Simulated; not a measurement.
# Ge3Pd3Mn3, r2SCAN: a self-consistent calculation at fixed positions

Program: an electronic-structure code (development build), plane waves with its own PAW datasets. The cell matches entry 1535991 of the Crystallography Open Database, at 0.978 times its volume per atom.

## Input

Lengths are in Å, energies in eV and positions fractional. Keys for the starting density, mixing and convergence are left out.

```yaml
crystal:
  lattice:
    - [3.29465, 5.706499, 0.0]
    - [-3.29465, 5.706499, 0.0]
    - [0.0, 0.0, 3.550223]
  atoms:
    - { symbol: Ge, position: [0.3333, 0.3334, 0.0] }
    - { symbol: Ge, position: [0.6667, 0.6666, 0.0] }
    - { symbol: Ge, position: [0.0, 0.0, 0.5] }
    - { symbol: Pd, position: [0.2589, 0.7411, 0.0] }
    - { symbol: Pd, position: [0.7411, 0.0, 0.0] }
    - { symbol: Pd, position: [0.0, 0.2589, 0.0] }
    - { symbol: Mn, position: [0.5914, 0.4086, 0.5] }
    - { symbol: Mn, position: [0.4086, 0.0, 0.5] }
    - { symbol: Mn, position: [0.0, 0.5914, 0.5] }
kpoints:
  mp_grid: { grid: [3, 3, 5], shift: [0.0, 0.0, 0.5] }
magnetization:
  spin_polarized: false
scf:
  occupations: { method: gaussian, width: 0.23 }
  lower_state_search: "off"
hamiltonian:
  pseudopotentials: { kind: paw }
  xc: r2scan
basis:
  ecutwfc: 500
```

## Result

- Free energy: -45574.9803 eV per cell, -5063.8867 eV per atom (its zero depends on the PAW datasets)
- Energy extrapolated to zero smearing: -45574.7751 eV per cell
- Valence electrons: 141
- k-points at the start of the run: 12
- Spin: not polarised

Electrons near each atom are the smooth valence density's integral over a sphere (radii in Å: Ge 1.40, Pd 1.40, Mn 1.40). The spheres may overlap, only waves up to 11 Å⁻¹ are summed, and the values aren't ionic charges.

| Atom | Electrons |
|---|---|
| Ge 1 | 13.27 |
| Ge 2 | 13.27 |
| Ge 3 | 13.52 |
| Pd 4 | 17.60 |
| Pd 5 | 17.60 |
| Pd 6 | 17.60 |
| Mn 7 | 14.28 |
| Mn 8 | 14.28 |
| Mn 9 | 14.28 |

Long-wave Fourier components of the smooth valence density, as its integral over the cell times exp(-iG·r), in electrons:

| h k l | d, Å | Re | Im |
|---|---|---|---|
| 0 1 0 | 5.707 | 4.95 | 0.00 |
| 1 0 0 | 5.707 | 4.96 | 0.00 |
| 1 1 0 | 5.707 | 4.96 | 0.00 |
| 0 0 1 | 3.550 | 15.6 | 0.00 |
| 1 2 0 | 3.295 | 2.71 | 4.41 |
| 1 -1 0 | 3.295 | 2.71 | 4.41 |
| 2 1 0 | 3.295 | 2.71 | -4.41 |
| 0 1 1 | 3.014 | -1.93 | 0.00 |
| 0 1 -1 | 3.014 | -1.93 | 0.00 |
| 1 0 1 | 3.014 | -1.92 | 0.00 |
| 1 0 -1 | 3.014 | -1.92 | 0.00 |
| 1 1 1 | 3.014 | -1.92 | 0.00 |
| 1 1 -1 | 3.014 | -1.92 | 0.00 |
| 0 2 0 | 2.853 | 7.23 | 0.00 |

This state isn't known to be the ground state.
